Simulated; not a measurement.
# O9Sr3Hf3, PBE: a self-consistent calculation at fixed positions

Program: an electronic-structure code (development build), plane waves with its own PAW datasets. The cell is a slab in vacuum. It was generated, and needn't be a real material.

## Input

Lengths are in Å, energies in eV and positions fractional. Keys for the starting density, mixing and convergence are left out.

```yaml
crystal:
  lattice:
    - [4.077254, 0.0, 0.0]
    - [0.021666, -5.775111, 0.0]
    - [0.0, 0.0, 24.28389088]
  atoms:
    - { symbol: O, position: [0.996669, 0.360604, 0.35002628] }
    - { symbol: O, position: [0.9979, 0.876274, 0.46770511] }
    - { symbol: O, position: [0.985953, 0.374733, 0.58997074] }
    - { symbol: O, position: [0.011401, 0.870731, 0.35216413] }
    - { symbol: O, position: [0.016949, 0.365934, 0.46827915] }
    - { symbol: O, position: [0.993319, 0.872006, 0.58689405] }
    - { symbol: O, position: [0.500419, 0.633314, 0.40848954] }
    - { symbol: O, position: [0.474157, 0.132233, 0.53199136] }
    - { symbol: O, position: [0.4918, 0.62459, 0.64508062] }
    - { symbol: Sr, position: [0.482612, 0.118957, 0.40863615] }
    - { symbol: Sr, position: [0.492071, 0.608233, 0.52908605] }
    - { symbol: Sr, position: [0.493528, 0.126362, 0.64997372] }
    - { symbol: Hf, position: [0.980098, 0.610052, 0.41260211] }
    - { symbol: Hf, position: [0.023843, 0.119153, 0.53014121] }
    - { symbol: Hf, position: [0.004915, 0.623559, 0.64583361] }
kpoints:
  mp_grid: { grid: [5, 3, 1], shift: [0.0, 0.5, 0.0] }
magnetization:
  spin_polarized: false
scf:
  occupations: { method: fermi_dirac }
  lower_state_search: "off"
hamiltonian:
  pseudopotentials: { kind: paw }
  xc: pbe
efield:
  axis: 3
  dipole_correction: true
  amplitude: -0.294
basis:
  ecutwfc: 420
```

## Result

- Free energy: -62918.5351 eV per cell, -4194.5690 eV per atom (its zero depends on the PAW datasets)
- Energy extrapolated to zero smearing: -62918.3727 eV per cell
- Valence electrons: 162
- k-points at the start of the run: 8
- Spin: not polarised

Electrons near each atom are the smooth valence density's integral over a sphere (radii in Å: O 0.95, Sr 1.40, Hf 1.40). The spheres may overlap, only waves up to 11 Å⁻¹ are summed, and the values aren't ionic charges.

| Atom | Electrons |
|---|---|
| O 1 | 5.41 |
| O 2 | 5.75 |
| O 3 | 5.77 |
| O 4 | 5.40 |
| O 5 | 5.79 |
| O 6 | 5.78 |
| O 7 | 5.73 |
| O 8 | 5.83 |
| O 9 | 5.76 |
| Sr 10 | 7.97 |
| Sr 11 | 8.01 |
| Sr 12 | 7.98 |
| Hf 13 | 24.75 |
| Hf 14 | 24.92 |
| Hf 15 | 24.42 |

Long-wave Fourier components of the smooth valence density, as its integral over the cell times exp(-iG·r), in electrons:

| h k l | d, Å | Re | Im |
|---|---|---|---|
| 0 0 1 | 24.284 | -130 | 13.1 |
| 0 0 2 | 12.142 | 56.9 | -12.1 |
| 0 0 3 | 8.095 | 9.83 | -2.20 |
| 0 0 4 | 6.071 | -35.2 | 15.2 |
| 0 1 0 | 5.775 | -15.5 | 12.7 |
| 0 1 1 | 5.618 | 6.23 | -6.62 |
| 0 1 -1 | 5.618 | 9.45 | -4.63 |
| 0 1 2 | 5.215 | 6.59 | -15.1 |
| 0 1 -2 | 5.215 | 13.3 | -6.16 |
| 0 0 5 | 4.857 | 20.5 | -12.4 |
| 0 1 3 | 4.701 | -11.0 | 41.9 |
| 0 1 -3 | 4.701 | -41.2 | 8.79 |
| 0 1 4 | 4.184 | 4.42 | -57.4 |
| 0 1 -4 | 4.184 | 57.2 | -1.36 |

This state isn't known to be the ground state.
